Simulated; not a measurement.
# Ce3Tl, PBE: a self-consistent calculation at fixed positions

Program: an electronic-structure code (development build), plane waves with its own PAW datasets. The cell is disordered. It was generated, and needn't be a real material.

## Input

Lengths are in Å, energies in eV and positions fractional. Keys for the starting density, mixing and convergence are left out.

```yaml
crystal:
  lattice:
    - [5.040875, -1.332419, -1.322464]
    - [-0.434061, 5.060227, 1.209695]
    - [-0.72066, -0.525803, 5.385791]
  atoms:
    - { symbol: Ce, position: [0.615709, 0.882915, 0.082158] }
    - { symbol: Ce, position: [0.933314, 0.544028, 0.897234] }
    - { symbol: Ce, position: [0.30953, 0.30255, 0.440625] }
    - { symbol: Tl, position: [0.790957, 0.039372, 0.6141] }
kpoints:
  mp_grid: { grid: [4, 4, 4], shift: [0.0, 0.5, 0.0] }
magnetization:
  spin_polarized: false
scf:
  occupations: { method: cold, width: 0.1589 }
  lower_state_search: "off"
hamiltonian:
  pseudopotentials: { kind: paw }
  xc: pbe
basis:
  ecutwfc: 420
```

## Result

- Free energy: -31168.5859 eV per cell, -7792.1465 eV per atom (its zero depends on the PAW datasets)
- Energy extrapolated to zero smearing: -31168.5547 eV per cell
- Valence electrons: 49
- k-points at the start of the run: 32
- Spin: not polarised

Electrons near each atom are the smooth valence density's integral over a sphere (radii in Å: Ce 1.40, Tl 1.40). The spheres may overlap, only waves up to 11 Å⁻¹ are summed, and the values aren't ionic charges.

| Atom | Electrons |
|---|---|
| Ce 1 | 9.48 |
| Ce 2 | 9.49 |
| Ce 3 | 9.37 |
| Tl 4 | 11.65 |

Long-wave Fourier components of the smooth valence density, as the integral over the cell of the density times exp(-iG·r), in electrons:

| h k l | d, Å | Re | Im |
|---|---|---|---|
| 0 0 1 | 5.128 | -1.55 | 4.63 |
| 0 1 0 | 4.839 | 5.33 | -2.47 |
| 1 0 0 | 4.735 | 0.96 | 10.7 |
| 1 -1 0 | 4.196 | 0.95 | 11.5 |
| 1 0 -1 | 4.196 | 8.89 | -3.18 |
| 1 -1 -1 | 3.853 | -10.5 | 0.94 |
| 0 1 1 | 3.556 | -4.64 | 11.6 |
| 0 1 -1 | 3.484 | -5.18 | 10.6 |
| 1 0 1 | 3.037 | -5.13 | 8.96 |
| 1 1 0 | 2.913 | -8.42 | 8.00 |
| 1 -1 1 | 2.860 | -7.40 | -6.26 |
| 1 1 -1 | 2.756 | -3.60 | -9.48 |
| 2 -1 -1 | 2.628 | 4.20 | -0.10 |
| 1 0 -2 | 2.626 | -9.53 | -3.18 |

This state isn't known to be the ground state. Spin polarisation was switched off, and a magnetic state may lie much lower.
